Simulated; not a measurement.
# Li2Sn8Yb2, a composed functional: a self-consistent calculation at fixed positions

Program: an electronic-structure code (development build), plane waves with its own PAW datasets. The cell is a known structure type with other elements put in, at an estimated volume. It was generated, and needn't be a real material.

## Input

Lengths are in Å, energies in eV and positions fractional. Keys for the starting density, mixing and convergence are left out.

```yaml
crystal:
  lattice:
    - [0.0, 6.70575, 0.0]
    - [6.70575, 0.0, 0.0]
    - [3.352875, 3.352875, -5.765798]
  atoms:
    - { symbol: Li, position: [0.25, 0.25, 0.5] }
    - { symbol: Li, position: [0.75, 0.75, 0.5] }
    - { symbol: Sn, position: [0.70742, 0.5237, 0.26888] }
    - { symbol: Sn, position: [0.5237, 0.0237, 0.26888] }
    - { symbol: Sn, position: [0.0237, 0.20742, 0.26888] }
    - { symbol: Sn, position: [0.20742, 0.70742, 0.26888] }
    - { symbol: Sn, position: [0.79258, 0.29258, 0.73112] }
    - { symbol: Sn, position: [0.9763, 0.79258, 0.73112] }
    - { symbol: Sn, position: [0.4763, 0.9763, 0.73112] }
    - { symbol: Sn, position: [0.29258, 0.4763, 0.73112] }
    - { symbol: Yb, position: [0.0, 0.0, 0.0] }
    - { symbol: Yb, position: [0.5, 0.5, 0.0] }
kpoints:
  mp_grid: { grid: [3, 3, 3], shift: [0.0, 0.0, 0.0] }
magnetization:
  spin_polarized: false
scf:
  occupations: { method: methfessel_paxton, width: 0.0336 }
  lower_state_search: "off"
hamiltonian:
  pseudopotentials: { kind: paw }
  xc:
    exchange: { pbe: { weight: 1.0, kappa: 1.239, mu: 0.1707 } }
    correlation: lda
basis:
  ecutwfc: 420
```

## Result

- Free energy: -76387.3060 eV per cell, -6365.6088 eV per atom (its zero depends on the PAW datasets)
- Energy extrapolated to zero smearing: -76387.3052 eV per cell
- Valence electrons: 166
- k-points at the start of the run: 6
- Spin: not polarised

Electrons near each atom are the smooth valence density's integral over a sphere (radii in Å: Li 1.40, Sn 1.40, Yb 1.40). The spheres may overlap, only waves up to 11 Å⁻¹ are summed, and the values aren't ionic charges.

| Atom | Electrons |
|---|---|
| Li 1 | 3.01 |
| Li 2 | 3.01 |
| Sn 3 | 12.34 |
| Sn 4 | 12.34 |
| Sn 5 | 12.34 |
| Sn 6 | 12.34 |
| Sn 7 | 12.34 |
| Sn 8 | 12.34 |
| Sn 9 | 12.34 |
| Sn 10 | 12.34 |
| Yb 11 | 22.35 |
| Yb 12 | 22.35 |

Long-wave Fourier components of the smooth valence density, as its integral over the cell times exp(-iG·r), in electrons:

| h k l | d, Å | Re | Im |
|---|---|---|---|
| 0 0 1 | 5.766 | 26.2 | 0.00 |
| 1 1 1 | 4.742 | 19.1 | 0.00 |
| 1 -1 0 | 4.742 | 19.1 | 0.00 |
| 1 1 0 | 3.662 | 35.0 | 0.00 |
| 1 -1 1 | 3.662 | 35.0 | 0.00 |
| 1 -1 -1 | 3.662 | 35.0 | 0.00 |
| 1 1 2 | 3.662 | 35.0 | 0.00 |
| 0 2 1 | 3.353 | 10.1 | 0.00 |
| 2 0 1 | 3.353 | 10.1 | 0.00 |
| 1 2 1 | 2.902 | 32.3 | 0.00 |
| 1 2 2 | 2.902 | 32.3 | 0.00 |
| 1 -2 0 | 2.902 | -32.3 | 0.00 |
| 1 -2 -1 | 2.902 | -32.3 | 0.00 |
| 2 1 1 | 2.902 | -32.3 | 0.00 |

This state isn't known to be the ground state.
